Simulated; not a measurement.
# P2Se2Zr2, PBE: a self-consistent calculation at fixed positions

Program: an electronic-structure code (development build), plane waves with its own PAW datasets. The cell is a known structure type with other elements put in, then strained and with its atoms displaced. It was generated, and needn't be a real material.

## Input

Lengths are in Å, energies in eV and positions fractional. Keys for the starting density, mixing and convergence are left out.

```yaml
crystal:
  lattice:
    - [3.511486, 0.00324, 0.046831]
    - [0.00324, 3.657587, -0.024996]
    - [0.108033, -0.057663, 8.303129]
  atoms:
    - { symbol: P, position: [0.026814, 0.982581, 0.993072] }
    - { symbol: P, position: [0.538039, 0.550328, 0.99587] }
    - { symbol: Se, position: [0.57628, 0.072066, 0.639901] }
    - { symbol: Se, position: [0.021659, 0.570155, 0.379759] }
    - { symbol: Zr, position: [0.491661, 0.947336, 0.248966] }
    - { symbol: Zr, position: [0.028657, 0.528611, 0.734657] }
kpoints:
  mp_grid: { grid: [5, 5, 2], shift: [0.0, 0.0, 0.5] }
magnetization:
  spin_polarized: false
scf:
  occupations: { method: fermi_dirac }
  lower_state_search: "off"
hamiltonian:
  pseudopotentials: { kind: paw }
  xc: pbe
basis:
  ecutwfc: 420
```

## Result

- Free energy: -20822.3481 eV per cell, -3470.3913 eV per atom (its zero depends on the PAW datasets)
- Energy extrapolated to zero smearing: -20822.3015 eV per cell
- Valence electrons: 66
- k-points at the start of the run: 25
- Spin: not polarised

Electrons near each atom are the smooth valence density's integral over a sphere (radii in Å: P 1.39, Se 1.40, Zr 1.40). The spheres may overlap, only waves up to 11 Å⁻¹ are summed, and the values aren't ionic charges.

| Atom | Electrons |
|---|---|
| P 1 | 4.76 |
| P 2 | 4.80 |
| Se 3 | 15.36 |
| Se 4 | 15.33 |
| Zr 5 | 10.26 |
| Zr 6 | 10.23 |

Long-wave Fourier components of the smooth valence density, as its integral over the cell times exp(-iG·r), in electrons:

| h k l | d, Å | Re | Im |
|---|---|---|---|
| 0 0 1 | 8.300 | -12.8 | 1.52 |
| 0 0 2 | 4.150 | -11.7 | -1.03 |
| 0 1 0 | 3.657 | -0.23 | 4.61 |
| 1 0 0 | 3.511 | 1.14 | 2.45 |
| 0 1 -1 | 3.364 | -6.66 | -2.04 |
| 0 1 1 | 3.330 | 10.1 | 2.99 |
| 1 0 1 | 3.264 | -6.80 | -4.80 |
| 1 0 -1 | 3.203 | 1.97 | 0.90 |
| 0 0 3 | 2.767 | 19.8 | -2.48 |
| 0 1 -2 | 2.763 | 6.65 | 16.5 |
| 0 1 2 | 2.725 | -10.7 | -18.4 |
| 1 0 2 | 2.716 | 8.33 | 18.5 |
| 1 0 -2 | 2.646 | -3.35 | -17.5 |
| 1 1 0 | 2.535 | -20.5 | 12.2 |

This state isn't known to be the ground state.
